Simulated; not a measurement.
# Te4K4Na4, a composed functional: a self-consistent calculation at fixed positions

Program: an electronic-structure code (development build), plane waves with its own PAW datasets. The cell matches entry 7222984 of the Crystallography Open Database, at 1.005 times its volume per atom.

## Input

Lengths are in Å, energies in eV and positions fractional. Keys for the starting density, mixing and convergence are left out.

```yaml
crystal:
  lattice:
    - [8.534431, 0.0, 0.0]
    - [0.0, 5.142092, 0.0]
    - [0.0, 0.0, 9.279604]
  atoms:
    - { symbol: Te, position: [0.2886, 0.25, 0.8934] }
    - { symbol: Te, position: [0.2114, 0.75, 0.3934] }
    - { symbol: Te, position: [0.7886, 0.25, 0.6066] }
    - { symbol: Te, position: [0.7114, 0.75, 0.1066] }
    - { symbol: K, position: [0.0133, 0.25, 0.1847] }
    - { symbol: K, position: [0.4867, 0.75, 0.6847] }
    - { symbol: K, position: [0.5133, 0.25, 0.3153] }
    - { symbol: K, position: [0.9867, 0.75, 0.8153] }
    - { symbol: Na, position: [0.147, 0.25, 0.5751] }
    - { symbol: Na, position: [0.353, 0.75, 0.0751] }
    - { symbol: Na, position: [0.647, 0.25, 0.9249] }
    - { symbol: Na, position: [0.853, 0.75, 0.4249] }
kpoints:
  mp_grid: { grid: [2, 4, 2], shift: [0.0, 0.5, 0.0] }
magnetization:
  spin_polarized: false
scf:
  occupations: { method: fermi_dirac }
  lower_state_search: "off"
hamiltonian:
  pseudopotentials: { kind: paw }
  xc: { exchange: r2scan, correlation: pbe }
basis:
  ecutwfc: 500
```

## Result

- Free energy: -40117.6066 eV per cell, -3343.1339 eV per atom (its zero depends on the PAW datasets)
- Energy extrapolated to zero smearing: -40117.6066 eV per cell
- Valence electrons: 136
- k-points at the start of the run: 8
- Spin: not polarised

Electrons near each atom are the smooth valence density's integral over a sphere (radii in Å: Te 1.40, K 1.40, Na 1.40). The spheres may overlap, only waves up to 11 Å⁻¹ are summed, and the values aren't ionic charges.

| Atom | Electrons |
|---|---|
| Te 1 | 14.18 |
| Te 2 | 14.18 |
| Te 3 | 14.18 |
| Te 4 | 14.18 |
| K 5 | 7.82 |
| K 6 | 7.82 |
| K 7 | 7.82 |
| K 8 | 7.82 |
| Na 9 | 8.25 |
| Na 10 | 8.25 |
| Na 11 | 8.25 |
| Na 12 | 8.25 |

Long-wave Fourier components of the smooth valence density, as its integral over the cell times exp(-iG·r), in electrons:

| h k l | d, Å | Re | Im |
|---|---|---|---|
| 1 0 1 | 6.282 | -16.2 | 0.00 |
| 1 0 -1 | 6.282 | -16.2 | 0.00 |
| 0 0 2 | 4.640 | 11.3 | 0.00 |
| 0 1 1 | 4.498 | 20.7 | 0.00 |
| 0 1 -1 | 4.498 | -20.7 | 0.00 |
| 2 0 0 | 4.267 | -25.9 | 0.00 |
| 1 0 2 | 4.076 | 24.4 | 0.00 |
| 1 0 -2 | 4.076 | -24.4 | 0.00 |
| 1 1 1 | 3.979 | -15.7 | 0.00 |
| 1 1 -1 | 3.979 | -15.7 | 0.00 |
| 1 -1 1 | 3.979 | 15.7 | 0.00 |
| 1 -1 -1 | 3.979 | 15.7 | 0.00 |
| 2 0 1 | 3.877 | -4.36 | 0.00 |
| 2 0 -1 | 3.877 | 4.36 | 0.00 |

This state isn't known to be the ground state.
